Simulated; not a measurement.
# S8Mg2Sc4, PBE: a self-consistent calculation at fixed positions

Program: an electronic-structure code (development build), plane waves with its own PAW datasets. The cell is a slab in vacuum. It was generated, and needn't be a real material.

## Input

Lengths are in Å, energies in eV and positions fractional. Keys for the starting density, mixing and convergence are left out.

```yaml
crystal:
  lattice:
    - [7.713595, 0.0, 0.0]
    - [3.843289, -6.648577, 0.0]
    - [0.0, 0.0, 19.06307044]
  atoms:
    - { symbol: S, position: [0.571515, 0.61196, 0.55156108] }
    - { symbol: S, position: [0.8909, 0.449782, 0.37141577] }
    - { symbol: S, position: [0.40855, 0.431079, 0.36973718] }
    - { symbol: S, position: [0.414987, 0.928658, 0.37143642] }
    - { symbol: S, position: [0.568209, 0.099825, 0.54206535] }
    - { symbol: S, position: [0.918097, 0.907319, 0.3839564] }
    - { symbol: S, position: [0.016982, 0.656741, 0.5479883] }
    - { symbol: S, position: [0.06161, 0.106472, 0.54776857] }
    - { symbol: Mg, position: [0.081189, 0.078148, 0.41374959] }
    - { symbol: Mg, position: [0.385711, 0.43912, 0.51049527] }
    - { symbol: Sc, position: [0.889006, 0.94967, 0.62414078] }
    - { symbol: Sc, position: [0.905322, 0.413402, 0.63026282] }
    - { symbol: Sc, position: [0.73355, 0.765761, 0.45353746] }
    - { symbol: Sc, position: [0.385016, 0.931126, 0.62437291] }
kpoints:
  mp_grid: { grid: [3, 3, 1], shift: [0.0, 0.5, 0.0] }
magnetization:
  spin_polarized: false
scf:
  occupations: { method: fermi_dirac }
hamiltonian:
  pseudopotentials: { kind: paw }
  xc: pbe
basis:
  ecutwfc: 420
efield:
  axis: 3
  dipole_correction: true
```

## Result

- Free energy: -19614.7822 eV per cell, -1401.0559 eV per atom (its zero depends on the PAW datasets)
- Energy extrapolated to zero smearing: -19614.5025 eV per cell
- Valence electrons: 112
- k-points at the start of the run: 5
- Spin: not polarised

Electrons near each atom are the smooth valence density's integral over a sphere (radii in Å: S 1.32, Mg 1.40, Sc 1.40). The spheres may overlap, only waves up to 11 Å⁻¹ are summed, and the values aren't ionic charges.

| Atom | Electrons |
|---|---|
| S 1 | 5.33 |
| S 2 | 5.03 |
| S 3 | 4.81 |
| S 4 | 5.09 |
| S 5 | 5.32 |
| S 6 | 5.15 |
| S 7 | 5.36 |
| S 8 | 5.33 |
| Mg 9 | 9.12 |
| Mg 10 | 8.95 |
| Sc 11 | 9.41 |
| Sc 12 | 9.28 |
| Sc 13 | 9.42 |
| Sc 14 | 9.32 |

Long-wave Fourier components of the smooth valence density, as its integral over the cell times exp(-iG·r), in electrons:

| h k l | d, Å | Re | Im |
|---|---|---|---|
| 0 0 1 | 19.063 | -90.2 | 5.42 |
| 0 0 2 | 9.531 | 39.9 | -7.84 |
| 1 0 0 | 6.678 | 8.43 | 6.55 |
| 1 1 0 | 6.666 | -4.13 | -8.66 |
| 0 1 0 | 6.649 | 11.0 | 6.54 |
| 0 0 3 | 6.354 | 7.47 | 6.85 |
| 1 0 1 | 6.303 | -8.30 | -2.68 |
| 1 0 -1 | 6.303 | -1.79 | -7.29 |
| 1 1 1 | 6.293 | 5.72 | 3.40 |
| 1 1 -1 | 6.293 | 0.61 | 5.33 |
| 0 1 1 | 6.278 | -7.86 | -3.34 |
| 0 1 -1 | 6.278 | -7.21 | -8.29 |
| 1 0 2 | 5.469 | 0.48 | 0.21 |
| 1 0 -2 | 5.469 | -6.56 | 2.47 |

This state isn't known to be the ground state.
